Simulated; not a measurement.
# Te4Ni3, a composed functional: a self-consistent calculation at fixed positions

Program: an electronic-structure code (development build), plane waves with its own PAW datasets. The cell is a known structure type with other elements put in, then strained and with its atoms displaced. It was generated, and needn't be a real material.

## Input

Lengths are in Å, energies in eV and positions fractional. Keys for the starting density, mixing and convergence are left out.

```yaml
crystal:
  lattice:
    - [3.81711, -0.021861, 0.005512]
    - [-1.927487, 3.249953, -0.001534]
    - [0.028927, -2.155171, 11.258632]
  atoms:
    - { symbol: Te, position: [0.462174, 0.910109, 0.326698] }
    - { symbol: Te, position: [0.53036, 0.113561, 0.673139] }
    - { symbol: Ni, position: [0.974823, 0.99387, 0.000619] }
    - { symbol: Ni, position: [0.142084, 0.314143, 0.439391] }
    - { symbol: Ni, position: [0.815888, 0.67225, 0.564718] }
    - { symbol: Te, position: [0.317415, 0.591846, 0.886835] }
    - { symbol: Te, position: [0.684442, 0.38897, 0.110213] }
kpoints:
  mp_grid: { grid: [4, 4, 1], shift: [0, 0, 0] }
magnetization:
  spin_polarized: false
scf:
  occupations: { method: fermi_dirac, width: 0.0828 }
hamiltonian:
  pseudopotentials: { kind: paw }
  xc: { preset: r2scan0, exx: 0.193 }
basis:
  ecutwfc: 500
```

## Result

The hybrid ran on the mesh above. Its free energy and density were then corrected to a 6×6×2 mesh, by adding the change that an r2SCAN run showed between the two meshes.

- Free energy: -45508.3408 eV per cell, -6501.1915 eV per atom (its zero depends on the PAW datasets)
- Valence electrons: 118
- k-points at the start of the run: 10
- Spin: not polarised

Electrons near each atom are the smooth valence density's integral over a sphere (radii in Å: Te 1.40, Ni 1.38). The spheres may overlap, only waves up to 11 Å⁻¹ are summed, and the values aren't ionic charges.

| Atom | Electrons |
|---|---|
| Te 1 | 14.15 |
| Te 2 | 14.16 |
| Ni 3 | 18.18 |
| Ni 4 | 17.74 |
| Ni 5 | 17.80 |
| Te 6 | 14.19 |
| Te 7 | 14.19 |

Long-wave Fourier components of the smooth valence density, as its integral over the cell times exp(-iG·r), in electrons:

| h k l | d, Å | Re | Im |
|---|---|---|---|
| 0 0 1 | 11.259 | -5.78 | 0.56 |
| 0 0 2 | 5.630 | 28.9 | -0.66 |
| 0 0 3 | 3.753 | 14.4 | -0.02 |
| 1 -1 0 | 3.289 | 7.01 | 1.59 |
| 1 0 0 | 3.258 | 0.99 | 3.78 |
| 1 -1 1 | 3.245 | 8.72 | 3.69 |
| 0 1 -1 | 3.224 | 12.8 | 2.88 |
| 1 0 -1 | 3.211 | 4.65 | 2.23 |
| 0 1 0 | 3.181 | 1.92 | -2.10 |
| 1 -1 -1 | 3.076 | 0.94 | -1.16 |
| 1 0 1 | 3.054 | 1.88 | -0.38 |
| 0 1 -2 | 3.023 | -2.97 | -0.85 |
| 1 -1 2 | 2.971 | -7.35 | 2.37 |
| 1 0 -2 | 2.941 | -3.87 | 1.81 |

This state isn't known to be the ground state.
